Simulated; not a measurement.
# RbHgF3, revPBE: a self-consistent calculation at fixed positions

Program: an electronic-structure code (development build), plane waves with its own PAW datasets. The cell matches entry 1527534 of the Crystallography Open Database, at 0.978 times its volume per atom.

## Input

Lengths are in Å, energies in eV and positions fractional. Keys for the starting density, mixing and convergence are left out.

```yaml
crystal:
  lattice:
    - [4.437068, 0.0, 0.0]
    - [0.0, 4.437068, 0.0]
    - [0.0, 0.0, 4.437068]
  atoms:
    - { symbol: Rb, position: [0.0, 0.0, 0.0] }
    - { symbol: Hg, position: [0.5, 0.5, 0.5] }
    - { symbol: F, position: [0.0, 0.5, 0.5] }
    - { symbol: F, position: [0.5, 0.0, 0.5] }
    - { symbol: F, position: [0.5, 0.5, 0.0] }
kpoints:
  mp_grid: { grid: [4, 4, 4], shift: [0.0, 0.0, 0.0] }
magnetization:
  spin_polarized: false
scf:
  occupations: { method: methfessel_paxton, width: 0.025 }
  lower_state_search: "off"
hamiltonian:
  pseudopotentials: { kind: paw }
  xc: revpbe
basis:
  ecutwfc: 420
```

## Result

- Free energy: -19526.7066 eV per cell, -3905.3413 eV per atom (its zero depends on the PAW datasets)
- Energy extrapolated to zero smearing: -19526.7066 eV per cell
- Valence electrons: 50
- k-points at the start of the run: 10
- Spin: not polarised

Electrons near each atom are the smooth valence density's integral over a sphere (radii in Å: Rb 1.40, Hg 1.40, F 0.96). The spheres may overlap, only waves up to 11 Å⁻¹ are summed, and the values aren't ionic charges.

| Atom | Electrons |
|---|---|
| Rb 1 | 7.46 |
| Hg 2 | 18.57 |
| F 3 | 6.70 |
| F 4 | 6.70 |
| F 5 | 6.70 |

Long-wave Fourier components of the smooth valence density, as its integral over the cell times exp(-iG·r), in electrons:

| h k l | d, Å | Re | Im |
|---|---|---|---|
| 0 0 1 | 4.437 | -16.1 | 0.00 |
| 0 1 0 | 4.437 | -16.1 | 0.00 |
| 1 0 0 | 4.437 | -16.1 | 0.00 |
| 0 1 1 | 3.138 | 11.7 | 0.00 |
| 0 1 -1 | 3.138 | 11.7 | 0.00 |
| 1 0 1 | 3.138 | 11.7 | 0.00 |
| 1 0 -1 | 3.138 | 11.7 | 0.00 |
| 1 1 0 | 3.138 | 11.7 | 0.00 |
| 1 -1 0 | 3.138 | 11.7 | 0.00 |
| 1 1 1 | 2.562 | 7.45 | 0.00 |
| 1 1 -1 | 2.562 | 7.45 | 0.00 |
| 1 -1 1 | 2.562 | 7.45 | 0.00 |
| 1 -1 -1 | 2.562 | 7.45 | 0.00 |
| 0 0 2 | 2.219 | 24.9 | 0.00 |

This state isn't known to be the ground state.
